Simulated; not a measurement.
# Sr2Ni4O8, PBE +U: a self-consistent calculation at fixed positions

Program: an electronic-structure code (development build), plane waves with its own PAW datasets. The cell is a known structure type with other elements put in, at an estimated volume. It was generated, and needn't be a real material.

## Input

Lengths are in Å, energies in eV and positions fractional. Keys for the starting density, mixing and convergence are left out.

```yaml
crystal:
  lattice:
    - [4.98636401, 0.0, 0.0]
    - [-2.49318151, 4.31832101, 0.0]
    - [0.0, 0.0, 8.38654953]
  atoms:
    - { symbol: Sr, position: [0.0, 0.0, 0.25] }
    - { symbol: Sr, position: [0.0, 0.0, 0.75] }
    - { symbol: Ni, position: [0.3333, 0.6667, 0.05], spin: 2.0 }
    - { symbol: Ni, position: [0.6666, 0.3333, 0.55], spin: 2.0 }
    - { symbol: Ni, position: [0.3333, 0.6667, 0.45], spin: -2.0 }
    - { symbol: Ni, position: [0.6667, 0.3334, 0.95], spin: -2.0 }
    - { symbol: O, position: [0.3333, 0.6667, 0.25] }
    - { symbol: O, position: [0.6666, 0.3333, 0.75] }
    - { symbol: O, position: [0.6667, 0.0, 0.0] }
    - { symbol: O, position: [0.6667, 0.6667, 0.5] }
    - { symbol: O, position: [0.0, 0.6667, 0.0] }
    - { symbol: O, position: [0.3333, 0.0, 0.5] }
    - { symbol: O, position: [0.3333, 0.3333, 0.0] }
    - { symbol: O, position: [0.0, 0.3333, 0.5] }
kpoints:
  mp_grid: { grid: [4, 4, 2], shift: [0.0, 0.0, 0.5] }
magnetization:
  spin_polarized: true
scf:
  occupations: { method: gaussian, width: 0.1414 }
hamiltonian:
  pseudopotentials: { kind: paw }
  xc: pbe
  hubbard:
    projectors: all-electron-ortho-atomic
    sites: [{ species: Ni, l: d, u_eff: 5.73 }]
basis:
  ecutwfc: 420
```

## Result

- Free energy: -34971.1786 eV per cell, -2497.9413 eV per atom (its zero depends on the PAW datasets)
- Energy extrapolated to zero smearing: -34971.1786 eV per cell
- Valence electrons: 140
- k-points at the start of the run: 16
- Spin: collinear
- Total spin moment of the cell: about 0.0 μB

Electrons near each atom are the smooth valence density's integral over a sphere (radii in Å: Sr 1.40, Ni 1.38, O 0.95). The spheres may overlap, only waves up to 11 Å⁻¹ are summed, and the values aren't ionic charges. The spin moments are the program's own, from other spheres that don't overlap.

| Atom | Electrons | Spin moment, μB |
|---|---|---|
| Sr 1 | 8.02 | 0.00 |
| Sr 2 | 8.02 | 0.00 |
| Ni 3 | 20.00 | 1.59 |
| Ni 4 | 20.00 | 1.59 |
| Ni 5 | 20.00 | -1.59 |
| Ni 6 | 20.00 | -1.59 |
| O 7 | 5.90 | 0.00 |
| O 8 | 5.90 | 0.00 |
| O 9 | 5.84 | 0.00 |
| O 10 | 5.84 | 0.00 |
| O 11 | 5.84 | 0.00 |
| O 12 | 5.84 | 0.00 |
| O 13 | 5.84 | 0.00 |
| O 14 | 5.84 | 0.00 |

Long-wave Fourier components of the smooth valence density, as its integral over the cell times exp(-iG·r), in electrons:

| h k l | d, Å | Re | Im |
|---|---|---|---|
| 0 1 0 | 4.318 | -22.7 | 0.00 |
| 1 0 0 | 4.318 | -22.7 | -0.01 |
| 1 -1 0 | 4.318 | -22.8 | -0.01 |
| 0 0 2 | 4.193 | 57.5 | 0.00 |
| 0 1 1 | 3.839 | 24.7 | 0.00 |
| 0 1 -1 | 3.839 | -24.7 | 0.01 |
| 1 0 1 | 3.839 | -24.7 | 0.00 |
| 1 0 -1 | 3.839 | 24.7 | 0.01 |
| 1 -1 1 | 3.839 | 24.7 | 0.01 |
| 1 -1 -1 | 3.839 | -24.7 | -0.01 |
| 0 1 2 | 3.008 | -26.4 | 0.00 |
| 0 1 -2 | 3.008 | -26.4 | 0.01 |
| 1 0 2 | 3.008 | -26.4 | 0.00 |
| 1 0 -2 | 3.008 | -26.4 | -0.01 |

This state isn't known to be the ground state.
